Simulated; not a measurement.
# BaAg2S2, PBE: a self-consistent calculation at fixed positions

Program: an electronic-structure code (development build), plane waves with its own PAW datasets. The cell is strained, with displaced atoms. It was generated, and needn't be a real material.

## Input

Lengths are in Å, energies in eV and positions fractional. Keys for the starting density, mixing and convergence are left out.

```yaml
crystal:
  lattice:
    - [4.247257, -0.028302, -0.054021]
    - [-2.148138, 3.632464, 0.089099]
    - [-0.088606, 0.117592, 7.033068]
  atoms:
    - { symbol: Ba, position: [0.951043, 0.049213, 0.999015] }
    - { symbol: Ag, position: [0.374611, 0.703922, 0.628647] }
    - { symbol: Ag, position: [0.601782, 0.329767, 0.397673] }
    - { symbol: S, position: [0.321297, 0.633321, 0.290426] }
    - { symbol: S, position: [0.641453, 0.258971, 0.767511] }
kpoints:
  mp_grid: { grid: [5, 5, 3], shift: [0.5, 0.5, 0.5] }
magnetization:
  spin_polarized: false
scf:
  occupations: { method: fermi_dirac }
  lower_state_search: "off"
hamiltonian:
  pseudopotentials: { kind: paw }
  xc: pbe
basis:
  ecutwfc: 420
```

## Result

- Free energy: -22937.3288 eV per cell, -4587.4658 eV per atom (its zero depends on the PAW datasets)
- Energy extrapolated to zero smearing: -22937.3288 eV per cell
- Valence electrons: 60
- k-points at the start of the run: 38
- Spin: not polarised

Electrons near each atom are the smooth valence density's integral over a sphere (radii in Å: Ba 1.40, Ag 1.40, S 1.32). The spheres may overlap, only waves up to 11 Å⁻¹ are summed, and the values aren't ionic charges.

| Atom | Electrons |
|---|---|
| Ba 1 | 7.56 |
| Ag 2 | 18.28 |
| Ag 3 | 18.24 |
| S 4 | 5.55 |
| S 5 | 5.63 |

Long-wave Fourier components of the smooth valence density, as the integral over the cell of the density times exp(-iG·r), in electrons:

| h k l | d, Å | Re | Im |
|---|---|---|---|
| 0 0 1 | 7.028 | -18.8 | 2.31 |
| 1 -1 0 | 3.682 | -8.90 | 2.02 |
| 1 0 0 | 3.641 | -20.7 | -0.59 |
| 0 1 0 | 3.616 | -8.90 | -1.19 |
| 0 0 2 | 3.514 | 1.44 | 1.91 |
| 1 -1 -1 | 3.315 | 21.0 | 8.64 |
| 0 1 1 | 3.261 | 1.01 | 1.31 |
| 1 0 -1 | 3.239 | 12.3 | 3.29 |
| 1 0 1 | 3.227 | 25.4 | 1.28 |
| 1 -1 1 | 3.211 | -2.68 | -0.77 |
| 0 1 -1 | 3.173 | 22.7 | -4.36 |
| 1 -1 -2 | 2.593 | -16.0 | -5.67 |
| 0 1 2 | 2.564 | 22.1 | -5.89 |
| 1 0 -2 | 2.534 | 15.7 | 4.32 |

This state isn't known to be the ground state.
